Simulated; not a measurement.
# O, PBE: a self-consistent calculation at fixed positions

Program: an electronic-structure code (development build), plane waves with its own PAW datasets. The system is an isolated atom, molecule or cluster in a periodic box.

## Input

Lengths are in Å, energies in eV and positions fractional. Keys for the starting density, mixing and convergence are left out.

```yaml
crystal:
  lattice:
    - [11.88743, 0.0, 0.0]
    - [0.0, 9.585253, 0.0]
    - [0.0, 0.0, 8.258477]
  atoms:
    - { symbol: O, position: [0.68764, 0.574884, 0.844921] }
kpoints:
  mp_grid: { grid: [1, 1, 1], shift: [0.0, 0.0, 0.0] }
magnetization:
  spin_polarized: false
scf:
  occupations: { method: fermi_dirac }
  lower_state_search: "off"
hamiltonian:
  pseudopotentials: { kind: paw }
  xc: pbe
basis:
  ecutwfc: 420
```

## Result

- Free energy: -560.3389 eV per cell, -560.3389 eV per atom (its zero depends on the PAW datasets)
- Energy extrapolated to zero smearing: -560.1479 eV per cell
- Valence electrons: 6
- k-points at the start of the run: 1
- Spin: not polarised

Electrons near each atom are the smooth valence density's integral over a sphere (radii in Å: O 0.95). The spheres may overlap, only waves up to 11 Å⁻¹ are summed, and the values aren't ionic charges.

| Atom | Electrons |
|---|---|
| O 1 | 5.00 |

Long-wave Fourier components of the smooth valence density, as its integral over the cell times exp(-iG·r), in electrons:

| h k l | d, Å | Re | Im |
|---|---|---|---|
| 1 0 0 | 11.887 | -2.23 | 5.41 |
| 0 1 0 | 9.585 | -5.15 | 2.62 |
| 0 0 1 | 8.258 | 3.20 | 4.71 |
| 1 1 0 | 7.462 | -0.44 | -5.61 |
| 1 -1 0 | 7.462 | 4.28 | -3.66 |
| 1 0 1 | 6.782 | -5.44 | 1.13 |
| 1 0 -1 | 6.782 | 3.06 | 4.64 |
| 0 1 1 | 6.257 | -4.80 | -2.65 |
| 0 1 -1 | 6.257 | -0.69 | 5.44 |
| 2 0 0 | 5.944 | -3.85 | -3.83 |
| 1 1 1 | 5.537 | 4.18 | -3.35 |
| 1 1 -1 | 5.537 | -4.65 | -2.65 |
| 1 -1 1 | 5.537 | 5.16 | 1.41 |
| 1 -1 -1 | 5.537 | -0.60 | -5.32 |

This state isn't known to be the ground state.
